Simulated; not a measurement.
# Ba2B2O6Mg, r2SCAN: a self-consistent calculation at fixed positions

Program: an electronic-structure code (development build), plane waves with its own PAW datasets. The cell is strained, with displaced atoms. It was generated, and needn't be a real material.

## Input

Lengths are in Å, energies in eV and positions fractional. Keys for the starting density, mixing and convergence are left out.

```yaml
crystal:
  lattice:
    - [2.646438, 4.65093, 0.00891]
    - [-2.70205, 4.683037, 0.018059]
    - [0.009107, -3.095275, 5.577598]
  atoms:
    - { symbol: Ba, position: [0.265385, 0.215066, 0.689819] }
    - { symbol: Ba, position: [0.767369, 0.76308, 0.309486] }
    - { symbol: B, position: [0.405556, 0.406286, 0.226974] }
    - { symbol: B, position: [0.558326, 0.601894, 0.773819] }
    - { symbol: O, position: [0.252677, 0.693288, 0.223324] }
    - { symbol: O, position: [0.287841, 0.241897, 0.233751] }
    - { symbol: O, position: [0.729449, 0.260768, 0.218404] }
    - { symbol: O, position: [0.742002, 0.292638, 0.771661] }
    - { symbol: O, position: [0.292154, 0.711914, 0.779044] }
    - { symbol: O, position: [0.731828, 0.746148, 0.766112] }
    - { symbol: Mg, position: [0.020062, 0.017843, 0.99878] }
kpoints:
  mp_grid: { grid: [4, 4, 3], shift: [0.5, 0.5, 0.5] }
magnetization:
  spin_polarized: false
scf:
  occupations: { method: fermi_dirac }
  lower_state_search: "off"
hamiltonian:
  pseudopotentials: { kind: paw }
  xc: r2scan
basis:
  ecutwfc: 500
```

## Result

- Free energy: -17596.1184 eV per cell, -1599.6471 eV per atom (its zero depends on the PAW datasets)
- Energy extrapolated to zero smearing: -17596.1184 eV per cell
- Valence electrons: 72
- k-points at the start of the run: 24
- Spin: not polarised

Electrons near each atom are the smooth valence density's integral over a sphere (radii in Å: Ba 1.40, B 1.15, O 0.95, Mg 1.40). The spheres may overlap, only waves up to 11 Å⁻¹ are summed, and the values aren't ionic charges.

| Atom | Electrons |
|---|---|
| Ba 1 | 7.42 |
| Ba 2 | 7.40 |
| B 3 | 5.19 |
| B 4 | 5.31 |
| O 5 | 5.92 |
| O 6 | 5.95 |
| O 7 | 5.81 |
| O 8 | 5.87 |
| O 9 | 6.05 |
| O 10 | 5.79 |
| Mg 11 | 9.46 |

Long-wave Fourier components of the smooth valence density, as the integral over the cell of the density times exp(-iG·r), in electrons:

| h k l | d, Å | Re | Im |
|---|---|---|---|
| 0 0 1 | 5.587 | 9.21 | 0.10 |
| 0 1 0 | 4.500 | 2.03 | -1.06 |
| 1 1 -1 | 4.489 | 4.89 | -2.20 |
| 1 0 0 | 4.451 | 0.58 | -0.98 |
| 1 1 0 | 4.087 | 8.99 | -0.33 |
| 0 1 -1 | 4.066 | 9.02 | -0.81 |
| 1 0 -1 | 4.044 | 9.11 | 0.31 |
| 0 1 1 | 3.126 | 1.60 | -0.98 |
| 1 1 -2 | 3.109 | 1.92 | -2.73 |
| 1 0 1 | 3.103 | 2.54 | -1.96 |
| 0 0 2 | 2.793 | -24.6 | -0.30 |
| 1 1 1 | 2.730 | 17.5 | -1.10 |
| 0 1 -2 | 2.715 | 17.8 | -0.35 |
| 1 0 -2 | 2.712 | 16.9 | -1.16 |

This state isn't known to be the ground state.
